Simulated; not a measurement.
# CsF6Bi, PBE: a self-consistent calculation at fixed positions

Program: an electronic-structure code (development build), plane waves with its own PAW datasets. The cell matches entry 1527499 of the Crystallography Open Database, at 1.013 times its volume per atom.

## Input

Lengths are in Å, energies in eV and positions fractional. Keys for the starting density, mixing and convergence are left out.

```yaml
crystal:
  lattice:
    - [3.981608, 2.298779, 2.769552]
    - [-3.981608, 2.298779, 2.769552]
    - [0.0, -4.597567, 2.769552]
  atoms:
    - { symbol: Cs, position: [0.5, 0.5, 0.5] }
    - { symbol: F, position: [0.716, 0.789, 0.103] }
    - { symbol: F, position: [0.103, 0.716, 0.789] }
    - { symbol: F, position: [0.789, 0.103, 0.716] }
    - { symbol: F, position: [0.284, 0.211, 0.897] }
    - { symbol: F, position: [0.897, 0.284, 0.211] }
    - { symbol: F, position: [0.211, 0.897, 0.284] }
    - { symbol: Bi, position: [0.0, 0.0, 0.0] }
kpoints:
  mp_grid: { grid: [4, 4, 4], shift: [0.5, 0.5, 0.5] }
magnetization:
  spin_polarized: false
scf:
  occupations: { method: fermi_dirac }
  lower_state_search: "off"
hamiltonian:
  pseudopotentials: { kind: paw }
  xc: pbe
basis:
  ecutwfc: 420
```

## Result

- Free energy: -22918.2820 eV per cell, -2864.7852 eV per atom (its zero depends on the PAW datasets)
- Energy extrapolated to zero smearing: -22918.2820 eV per cell
- Valence electrons: 66
- k-points at the start of the run: 12
- Spin: not polarised

Electrons near each atom are the smooth valence density's integral over a sphere (radii in Å: Cs 1.40, F 0.96, Bi 1.40). The spheres may overlap, only waves up to 11 Å⁻¹ are summed, and the values aren't ionic charges.

| Atom | Electrons |
|---|---|
| Cs 1 | 6.69 |
| F 2 | 6.71 |
| F 3 | 6.71 |
| F 4 | 6.71 |
| F 5 | 6.71 |
| F 6 | 6.71 |
| F 7 | 6.71 |
| Bi 8 | 13.59 |

Long-wave Fourier components of the smooth valence density, as its integral over the cell times exp(-iG·r), in electrons:

| h k l | d, Å | Re | Im |
|---|---|---|---|
| 1 0 0 | 5.307 | 16.2 | 0.00 |
| 0 1 0 | 5.307 | 16.2 | 0.00 |
| 0 0 1 | 5.307 | 16.2 | 0.00 |
| 1 -1 0 | 3.982 | 11.2 | 0.00 |
| 0 1 -1 | 3.982 | 11.2 | 0.00 |
| 1 0 -1 | 3.982 | 11.2 | 0.00 |
| 1 1 0 | 3.558 | 15.4 | 0.00 |
| 0 1 1 | 3.558 | 15.4 | 0.00 |
| 1 0 1 | 3.558 | 15.4 | 0.00 |
| 1 -1 1 | 3.185 | 11.7 | 0.00 |
| 1 -1 -1 | 3.185 | 11.7 | 0.00 |
| 1 1 -1 | 3.185 | 11.7 | 0.00 |
| 1 1 1 | 2.770 | -19.8 | 0.00 |
| 2 0 0 | 2.653 | -6.40 | 0.00 |

This state isn't known to be the ground state.
